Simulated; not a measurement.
# RuNiGa2Fe4, a composed functional: a self-consistent calculation at fixed positions

Program: an electronic-structure code (development build), plane waves with its own PAW datasets. The cell is a crystal's, with a point defect. It was generated, and needn't be a real material.

## Input

Lengths are in Å, energies in eV and positions fractional. Keys for the starting density, mixing and convergence are left out.

```yaml
crystal:
  lattice:
    - [-5.974385, 3.025873, 3.003987]
    - [2.987806, 0.010593, 2.994621]
    - [2.987063, 3.01428, 0.011335]
  atoms:
    - { symbol: Ru, position: [0.246149, 0.697034, 0.739164] }
    - { symbol: Ni, position: [0.76575, 0.235027, 0.237513] }
    - { symbol: Ga, position: [0.003932, 0.9757, 0.972227] }
    - { symbol: Ga, position: [0.499839, 0.583435, 0.502734] }
    - { symbol: Fe, position: [0.123361, 0.366117, 0.32283] }
    - { symbol: Fe, position: [0.624244, 0.883451, 0.845171] }
    - { symbol: Fe, position: [0.401161, 0.161537, 0.125416] }
    - { symbol: Fe, position: [0.849308, 0.636162, 0.554972] }
kpoints:
  mp_grid: { grid: [3, 5, 5], shift: [0.0, 0.0, 0.0] }
magnetization:
  spin_polarized: false
scf:
  occupations: { method: tetrahedron }
  lower_state_search: "off"
hamiltonian:
  pseudopotentials: { kind: paw }
  xc:
    exchange: { pbe: { weight: 1.0, kappa: 0.814, mu: 0.264 } }
    correlation: pbe
basis:
  ecutwfc: 420
```

## Result

- Free energy: -37355.4148 eV per cell, -4669.4268 eV per atom (its zero depends on the PAW datasets)
- Valence electrons: 124
- k-points at the start of the run: 38
- Spin: not polarised

Electrons near each atom are the smooth valence density's integral over a sphere (radii in Å: Ru 1.40, Ni 1.38, Ga 1.40, Fe 1.40). The spheres may overlap, only waves up to 11 Å⁻¹ are summed, and the values aren't ionic charges.

| Atom | Electrons |
|---|---|
| Ru 1 | 15.16 |
| Ni 2 | 17.70 |
| Ga 3 | 12.20 |
| Ga 4 | 12.51 |
| Fe 5 | 15.82 |
| Fe 6 | 15.74 |
| Fe 7 | 15.79 |
| Fe 8 | 15.68 |

Long-wave Fourier components of the smooth valence density, as its integral over the cell times exp(-iG·r), in electrons:

| h k l | d, Å | Re | Im |
|---|---|---|---|
| 1 0 0 | 6.941 | -1.36 | 5.66 |
| 0 0 1 | 3.623 | -1.22 | -7.20 |
| 1 -1 -1 | 3.609 | 2.05 | -7.50 |
| 0 1 0 | 3.606 | -1.70 | 0.26 |
| 0 1 1 | 3.471 | -11.3 | -8.49 |
| 2 0 0 | 3.471 | -5.03 | 0.56 |
| 1 -1 0 | 3.455 | -2.95 | 9.57 |
| 1 0 -1 | 3.454 | -5.00 | 1.11 |
| 1 0 1 | 3.014 | -1.48 | -8.84 |
| 1 1 0 | 2.994 | -5.35 | 3.08 |
| 2 -1 -1 | 2.987 | -6.98 | 0.25 |
| 1 1 1 | 2.766 | 2.17 | 10.9 |
| 2 -1 0 | 2.751 | 3.67 | -6.52 |
| 2 0 -1 | 2.742 | -0.95 | -5.76 |

This state isn't known to be the ground state.
